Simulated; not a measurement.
# Si2Os2Yb, a composed functional: a self-consistent calculation at fixed positions

Program: an electronic-structure code (development build), plane waves with its own PAW datasets. The cell is a known structure type with other elements put in, then strained and with its atoms displaced. It was generated, and needn't be a real material.

## Input

Lengths are in Å, energies in eV and positions fractional. Keys for the starting density, mixing and convergence are left out.

```yaml
crystal:
  lattice:
    - [0.069298, 4.103561, -0.083393]
    - [3.997168, 0.069298, 0.0343]
    - [1.993038, 2.184153, -4.740825]
  atoms:
    - { symbol: Si, position: [0.380875, 0.390687, 0.236707] }
    - { symbol: Si, position: [0.630387, 0.606405, 0.762769] }
    - { symbol: Os, position: [0.746889, 0.26851, 0.502265], spin: 2.0 }
    - { symbol: Os, position: [0.245486, 0.740132, 0.503436], spin: 2.0 }
    - { symbol: Yb, position: [0.993367, 0.989883, 0.998097], spin: 1.0 }
kpoints:
  mp_grid: { grid: [5, 5, 4], shift: [0, 0, 0] }
magnetization:
  spin_polarized: true
scf:
  occupations: { method: fermi_dirac }
hamiltonian:
  pseudopotentials: { kind: paw }
  xc:
    exchange: pbe
    correlation: pbe
    exx: { coeff: 0.18, omega: 0.248 }
basis:
  ecutwfc: 420
```

## Result

- Free energy: -37839.6376 eV per cell, -7567.9275 eV per atom (its zero depends on the PAW datasets)
- Energy extrapolated to zero smearing: -37839.5761 eV per cell
- Valence electrons: 64
- k-points at the start of the run: 51
- Spin: collinear
- Total spin moment of the cell: about 0.7 μB

Electrons near each atom are the smooth valence density's integral over a sphere (radii in Å: Si 1.40, Os 1.40, Yb 1.40). The spheres may overlap, only waves up to 11 Å⁻¹ are summed, and the values aren't ionic charges. The spin moments are the program's own, from other spheres that don't overlap.

| Atom | Electrons | Spin moment, μB |
|---|---|---|
| Si 1 | 4.37 | 0.00 |
| Si 2 | 4.49 | 0.00 |
| Os 3 | 15.31 | 0.02 |
| Os 4 | 15.31 | 0.02 |
| Yb 5 | 22.05 | 0.67 |

Long-wave Fourier components of the smooth valence density, as its integral over the cell times exp(-iG·r), in electrons:

| h k l | d, Å | Re | Im |
|---|---|---|---|
| 0 0 1 | 4.713 | -4.85 | 0.70 |
| 1 0 1 | 3.817 | 15.6 | 1.09 |
| 1 0 0 | 3.703 | 15.9 | 0.86 |
| 0 1 0 | 3.702 | 13.5 | 1.20 |
| 0 1 1 | 3.654 | 17.6 | 1.26 |
| 1 1 1 | 2.912 | 0.37 | 2.21 |
| 1 -1 0 | 2.812 | 0.59 | -1.32 |
| 1 0 2 | 2.545 | 15.3 | 0.93 |
| 1 1 2 | 2.495 | 28.8 | 1.29 |
| 0 1 -1 | 2.492 | 16.4 | 0.74 |
| 1 -1 1 | 2.460 | 28.7 | 0.34 |
| 1 1 0 | 2.459 | 28.5 | 1.45 |
| 0 1 2 | 2.448 | 13.6 | 1.33 |
| 1 0 -1 | 2.445 | 14.7 | 0.39 |

This state isn't known to be the ground state.
